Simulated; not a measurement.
# Y4F4S4, PBE: a self-consistent calculation at fixed positions

Program: an electronic-structure code (development build), plane waves with its own PAW datasets. The cell is a slab in vacuum. It was generated, and needn't be a real material.

## Input

Lengths are in Å, energies in eV and positions fractional. Keys for the starting density, mixing and convergence are left out.

```yaml
crystal:
  lattice:
    - [4.045624, 0.0, 0.0]
    - [-1.87678, -17.036318, 0.0]
    - [0.0, 0.0, 17.20741132]
  atoms:
    - { symbol: "Y", position: [0.348228, 0.973925, 0.54048384] }
    - { symbol: "Y", position: [0.082962, 0.479642, 0.41831667] }
    - { symbol: F, position: [0.445189, 0.2163, 0.58230106] }
    - { symbol: F, position: [0.204035, 0.731107, 0.4845161] }
    - { symbol: "Y", position: [0.952908, 0.221351, 0.50312179] }
    - { symbol: "Y", position: [0.678267, 0.708091, 0.55627961] }
    - { symbol: F, position: [0.653743, 0.747481, 0.41769894] }
    - { symbol: F, position: [0.462311, 0.242463, 0.45942125] }
    - { symbol: S, position: [0.91901, 0.068112, 0.47488405] }
    - { symbol: S, position: [0.646188, 0.557864, 0.50125881] }
    - { symbol: S, position: [0.035367, 0.394645, 0.54114752] }
    - { symbol: S, position: [0.768137, 0.879044, 0.582173] }
kpoints:
  mp_grid: { grid: [5, 1, 1], shift: [0.0, 0.0, 0.0] }
magnetization:
  spin_polarized: false
scf:
  occupations: { method: fermi_dirac }
hamiltonian:
  pseudopotentials: { kind: paw }
  xc: pbe
basis:
  ecutwfc: 420
```

## Result

- Free energy: -22247.6488 eV per cell, -1853.9707 eV per atom (its zero depends on the PAW datasets)
- Energy extrapolated to zero smearing: -22247.5846 eV per cell
- Valence electrons: 96
- k-points at the start of the run: 3
- Spin: not polarised

Electrons near each atom are the smooth valence density's integral over a sphere (radii in Å: Y 1.40, F 0.96, S 1.32). The spheres may overlap, only waves up to 11 Å⁻¹ are summed, and the values aren't ionic charges.

| Atom | Electrons |
|---|---|
| Y 1 | 8.70 |
| Y 2 | 8.80 |
| F 3 | 6.67 |
| F 4 | 6.60 |
| Y 5 | 8.73 |
| Y 6 | 8.66 |
| F 7 | 6.57 |
| F 8 | 6.74 |
| S 9 | 5.33 |
| S 10 | 5.25 |
| S 11 | 5.14 |
| S 12 | 5.33 |

Long-wave Fourier components of the smooth valence density, as its integral over the cell times exp(-iG·r), in electrons:

| h k l | d, Å | Re | Im |
|---|---|---|---|
| 0 0 1 | 17.207 | -88.5 | 2.38 |
| 0 1 0 | 17.036 | -0.48 | 0.39 |
| 0 1 1 | 12.107 | 0.51 | 7.53 |
| 0 1 -1 | 12.107 | -0.34 | -6.93 |
| 0 0 2 | 8.604 | 68.8 | -4.09 |
| 0 2 0 | 8.518 | -16.4 | -4.73 |
| 0 1 2 | 7.680 | 0.31 | -13.7 |
| 0 1 -2 | 7.680 | 1.43 | 9.71 |
| 0 2 1 | 7.634 | 13.5 | 3.06 |
| 0 2 -1 | 7.634 | 17.4 | 7.55 |
| 0 2 2 | 6.053 | -9.44 | -3.53 |
| 0 2 -2 | 6.053 | -16.0 | -9.64 |
| 0 0 3 | 5.736 | -43.6 | 4.73 |
| 0 3 0 | 5.679 | -3.43 | -0.12 |

This state isn't known to be the ground state.
